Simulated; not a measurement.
# B4Pd4Ir4, r2SCAN: a self-consistent calculation at fixed positions

Program: an electronic-structure code (development build), plane waves with its own PAW datasets. The cell is strained, with displaced atoms. It was generated, and needn't be a real material.

## Input

Lengths are in Å, energies in eV and positions fractional. Keys for the starting density, mixing and convergence are left out.

```yaml
crystal:
  lattice:
    - [-0.052273, 4.468456, 3.357027]
    - [0.001051, -4.483606, 3.377097]
    - [5.069407, -0.023221, -3.40625]
  atoms:
    - { symbol: B, position: [0.70281, 0.304209, 0.961118] }
    - { symbol: B, position: [0.349095, 0.729972, 0.041319] }
    - { symbol: B, position: [0.48427, 0.598144, 0.531289] }
    - { symbol: B, position: [0.071951, 0.970688, 0.471084] }
    - { symbol: Pd, position: [0.867157, 0.543117, 0.731404] }
    - { symbol: Pd, position: [0.813709, 0.13743, 0.267935] }
    - { symbol: Pd, position: [0.88903, 0.065224, 0.769781] }
    - { symbol: Pd, position: [0.298137, 0.115223, 0.22506] }
    - { symbol: Ir, position: [0.653882, 0.622265, 0.272484] }
    - { symbol: Ir, position: [0.368188, 0.390005, 0.738862] }
    - { symbol: Ir, position: [0.129394, 0.601029, 0.230649] }
    - { symbol: Ir, position: [0.363099, 0.894357, 0.751241] }
kpoints:
  mp_grid: { grid: [4, 4, 4], shift: [0.5, 0.5, 0.0] }
magnetization:
  spin_polarized: false
scf:
  occupations: { method: methfessel_paxton, width: 0.0918 }
  lower_state_search: "off"
hamiltonian:
  pseudopotentials: { kind: paw }
  xc: r2scan
basis:
  ecutwfc: 500
```

## Result

- Free energy: -76367.4134 eV per cell, -6363.9511 eV per atom (its zero depends on the PAW datasets)
- Energy extrapolated to zero smearing: -76367.4127 eV per cell
- Valence electrons: 152
- k-points at the start of the run: 32
- Spin: not polarised

Electrons near each atom are the smooth valence density's integral over a sphere (radii in Å: B 1.15, Pd 1.40, Ir 1.40). The spheres may overlap, only waves up to 11 Å⁻¹ are summed, and the values aren't ionic charges.

| Atom | Electrons |
|---|---|
| B 1 | 3.20 |
| B 2 | 3.11 |
| B 3 | 3.19 |
| B 4 | 3.17 |
| Pd 5 | 17.46 |
| Pd 6 | 17.44 |
| Pd 7 | 17.45 |
| Pd 8 | 17.42 |
| Ir 9 | 16.29 |
| Ir 10 | 16.34 |
| Ir 11 | 16.35 |
| Ir 12 | 16.30 |

Long-wave Fourier components of the smooth valence density, as its integral over the cell times exp(-iG·r), in electrons:

| h k l | d, Å | Re | Im |
|---|---|---|---|
| 0 0 1 | 5.043 | -0.42 | 0.27 |
| 1 0 -1 | 4.778 | 0.65 | -4.35 |
| 0 1 -1 | 4.766 | 4.29 | -1.11 |
| 0 1 0 | 4.746 | -0.76 | -4.34 |
| 1 0 0 | 4.701 | 4.41 | 0.48 |
| 1 -1 0 | 4.476 | -0.44 | -0.98 |
| 1 -1 -1 | 3.368 | -6.02 | -0.53 |
| 1 1 -1 | 3.367 | -0.74 | -1.13 |
| 1 -1 1 | 3.328 | -5.08 | 0.71 |
| 1 0 -2 | 2.875 | 4.76 | -3.27 |
| 0 1 -2 | 2.860 | -2.48 | 0.18 |
| 0 1 1 | 2.847 | 1.31 | -3.77 |
| 1 0 1 | 2.825 | -1.09 | -2.62 |
| 1 1 -2 | 2.820 | 2.95 | -6.37 |

This state isn't known to be the ground state.
